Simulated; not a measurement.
# Se2Ta, PBE: a self-consistent calculation at fixed positions

Program: an electronic-structure code (development build), plane waves with its own PAW datasets. The cell matches entry 4031648 of the Crystallography Open Database, at 0.987 times its volume per atom.

## Input

Lengths are in Å, energies in eV and positions fractional. Keys for the starting density, mixing and convergence are left out.

```yaml
crystal:
  lattice:
    - [3.422497, 0.0, 0.0]
    - [-1.711248, 2.96397, 0.0]
    - [0.0, -1.975976, 6.376309]
  atoms:
    - { symbol: Se, position: [0.25, 0.5, 0.75] }
    - { symbol: Se, position: [0.75, 0.5, 0.25] }
    - { symbol: Ta, position: [0.0, 0.0, 0.0] }
kpoints:
  mp_grid: { grid: [6, 6, 3], shift: [0.0, 0.0, 0.5] }
magnetization:
  spin_polarized: false
scf:
  occupations: { method: fermi_dirac }
  lower_state_search: "off"
hamiltonian:
  pseudopotentials: { kind: paw }
  xc: pbe
basis:
  ecutwfc: 420
```

## Result

- Free energy: -20872.6087 eV per cell, -6957.5362 eV per atom (its zero depends on the PAW datasets)
- Energy extrapolated to zero smearing: -20872.5726 eV per cell
- Valence electrons: 45
- k-points at the start of the run: 34
- Spin: not polarised

Electrons near each atom are the smooth valence density's integral over a sphere (radii in Å: Se 1.40, Ta 1.40). The spheres may overlap, only waves up to 11 Å⁻¹ are summed, and the values aren't ionic charges.

| Atom | Electrons |
|---|---|
| Se 1 | 15.24 |
| Se 2 | 15.24 |
| Ta 3 | 11.43 |

Long-wave Fourier components of the smooth valence density, as its integral over the cell times exp(-iG·r), in electrons:

| h k l | d, Å | Re | Im |
|---|---|---|---|
| 0 0 1 | 6.376 | 10.9 | 0.00 |
| 0 0 2 | 3.188 | -15.7 | 0.00 |
| 0 1 -1 | 2.929 | 6.38 | 0.00 |
| 1 0 0 | 2.929 | 6.38 | 0.00 |
| 1 -1 0 | 2.929 | 6.38 | 0.00 |
| 0 1 0 | 2.831 | -14.9 | 0.00 |
| 1 0 -1 | 2.831 | -14.9 | 0.00 |
| 1 -1 1 | 2.831 | -14.9 | 0.00 |
| 1 0 1 | 2.519 | 24.3 | 0.00 |
| 1 -1 -1 | 2.519 | 24.3 | 0.00 |
| 0 1 -2 | 2.519 | 24.3 | 0.00 |
| 1 0 -2 | 2.343 | 4.55 | 0.00 |
| 0 1 1 | 2.343 | 4.55 | 0.00 |
| 1 -1 2 | 2.343 | 4.55 | 0.00 |

This state isn't known to be the ground state.
